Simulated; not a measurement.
# Ba2Ti2O6, r2SCAN +U: a self-consistent calculation at fixed positions

Program: an electronic-structure code (development build), plane waves with its own PAW datasets. The cell matches entry 9014492 of the Crystallography Open Database, at 0.992 times its volume per atom.

## Input

Lengths are in Å, energies in eV and positions fractional. Keys for the starting density, mixing and convergence are left out.

```yaml
crystal:
  lattice:
    - [-3.97200255, 2.82955816, 2.83958092]
    - [0.0, -2.82955816, 2.83958092]
    - [-3.97200255, -2.82955816, -2.83958092]
  atoms:
    - { symbol: Ba, position: [0.0, 0.0, 0.0] }
    - { symbol: Ba, position: [0.5, 0.0, 0.5] }
    - { symbol: Ti, position: [0.0085, 0.517, 0.4915] }
    - { symbol: Ti, position: [0.5085, 0.517, 0.9915] }
    - { symbol: O, position: [0.2445, 0.489, 0.7555] }
    - { symbol: O, position: [0.7445, 0.489, 0.2555] }
    - { symbol: O, position: [0.002265, 0.99233, 0.497735] }
    - { symbol: O, position: [0.502265, 0.99233, 0.997735] }
    - { symbol: O, position: [0.246165, 0.50453, 0.253835] }
    - { symbol: O, position: [0.746165, 0.50453, 0.753835] }
kpoints:
  mp_grid: { grid: [3, 5, 3], shift: [0.0, 0.0, 0.0] }
magnetization:
  spin_polarized: false
scf:
  occupations: { method: tetrahedron }
hamiltonian:
  pseudopotentials: { kind: paw }
  xc: r2scan
  hubbard:
    projectors: all-electron-ortho-atomic
    sites: [{ species: Ti, l: d, u_eff: 6.42 }]
basis:
  ecutwfc: 500
```

## Result

- Free energy: -20356.9334 eV per cell, -2035.6933 eV per atom (its zero depends on the PAW datasets)
- Valence electrons: 80
- k-points at the start of the run: 16
- Spin: not polarised

Electrons near each atom are the smooth valence density's integral over a sphere (radii in Å: Ba 1.40, Ti 1.40, O 0.95). The spheres may overlap, only waves up to 11 Å⁻¹ are summed, and the values aren't ionic charges.

| Atom | Electrons |
|---|---|
| Ba 1 | 7.45 |
| Ba 2 | 7.45 |
| Ti 3 | 11.58 |
| Ti 4 | 11.58 |
| O 5 | 5.79 |
| O 6 | 5.79 |
| O 7 | 5.79 |
| O 8 | 5.79 |
| O 9 | 5.79 |
| O 10 | 5.79 |

Eigenvalues of the Hubbard occupation matrices (for one spin):

- Ti 3 3d: 0.15 0.15 0.15 0.28 0.28
- Ti 4 3d: 0.15 0.15 0.15 0.28 0.28

Long-wave Fourier components of the smooth valence density, as its integral over the cell times exp(-iG·r), in electrons:

| h k l | d, Å | Re | Im |
|---|---|---|---|
| 0 1 0 | 4.009 | -16.7 | 1.92 |
| 1 0 -1 | 4.009 | -16.7 | 1.92 |
| 1 0 1 | 3.972 | -16.8 | 0.00 |
| 1 1 -1 | 2.840 | 10.4 | -2.06 |
| 1 -1 -1 | 2.830 | 10.7 | 0.00 |
| 0 0 2 | 2.821 | 10.6 | 2.75 |
| 1 1 1 | 2.821 | 10.6 | -2.75 |
| 1 -1 1 | 2.821 | 10.6 | 2.75 |
| 2 0 0 | 2.821 | 10.6 | -2.75 |
| 0 1 -2 | 2.310 | 14.7 | 3.74 |
| 2 1 0 | 2.310 | 14.7 | 3.74 |
| 0 1 2 | 2.305 | 14.4 | 0.00 |
| 2 -1 0 | 2.305 | 14.4 | 0.00 |
| 0 2 0 | 2.004 | 29.5 | -0.87 |

This state isn't known to be the ground state.
